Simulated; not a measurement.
# IrLiGa2, a composed functional: a self-consistent calculation at fixed positions

Program: an electronic-structure code (development build), plane waves with its own PAW datasets. The cell is strained, with displaced atoms. It was generated, and needn't be a real material.

## Input

Lengths are in Å, energies in eV and positions fractional. Keys for the starting density, mixing and convergence are left out.

```yaml
crystal:
  lattice:
    - [0.01786, 3.016068, 3.09475]
    - [3.053162, 0.016548, 3.096061]
    - [3.132543, 3.09676, -0.062833]
  atoms:
    - { symbol: Ir, position: [0.014325, 0.012999, 0.030518], spin: 1.0 }
    - { symbol: Li, position: [0.445588, 0.512126, 0.510434] }
    - { symbol: Ga, position: [0.275873, 0.226793, 0.241801] }
    - { symbol: Ga, position: [0.750602, 0.721724, 0.764102] }
kpoints:
  mp_grid: { grid: [3, 3, 3], shift: [0, 0, 0] }
magnetization:
  spin_polarized: true
scf:
  occupations: { method: fermi_dirac }
hamiltonian:
  pseudopotentials: { kind: paw }
  xc:
    exchange: pbe
    correlation: pbe
    exx: { coeff: 0.358, omega: 0.223 }
basis:
  ecutwfc: 420
```

## Result

The hybrid ran on the mesh above. Its free energy and density were then corrected to a 5×5×5 mesh, by adding the change that a PBE run showed between the two meshes.

- Free energy: -19711.9109 eV per cell, -4927.9777 eV per atom (its zero depends on the PAW datasets)
- Valence electrons: 46
- k-points at the start of the run: 14
- Spin: collinear, with every site's spin moment under 0.01 μB

Electrons near each atom are the smooth valence density's integral over a sphere (radii in Å: Ir 1.40, Li 1.40, Ga 1.40). The spheres may overlap, only waves up to 11 Å⁻¹ are summed, and the values aren't ionic charges.

| Atom | Electrons |
|---|---|
| Ir 1 | 16.18 |
| Li 2 | 3.03 |
| Ga 3 | 12.13 |
| Ga 4 | 12.11 |

Long-wave Fourier components of the smooth valence density, as its integral over the cell times exp(-iG·r), in electrons:

| h k l | d, Å | Re | Im |
|---|---|---|---|
| 0 0 1 | 3.649 | 10.9 | -2.17 |
| 1 1 1 | 3.553 | 9.32 | -4.59 |
| 0 1 0 | 3.526 | 9.15 | -0.87 |
| 1 0 0 | 3.523 | 8.02 | -1.63 |
| 1 1 0 | 3.126 | -6.26 | -2.76 |
| 0 1 1 | 3.082 | -6.39 | -5.73 |
| 1 0 1 | 3.046 | -6.61 | -0.46 |
| 1 0 -1 | 2.216 | 22.8 | 0.33 |
| 0 1 -1 | 2.204 | 22.8 | 3.38 |
| 1 1 2 | 2.202 | 22.1 | -2.64 |
| 1 2 1 | 2.174 | 21.8 | 0.67 |
| 2 1 1 | 2.160 | 21.7 | -2.34 |
| 1 -1 0 | 2.134 | 21.7 | -2.97 |
| 1 1 -1 | 1.905 | 1.53 | -0.64 |

This state isn't known to be the ground state.
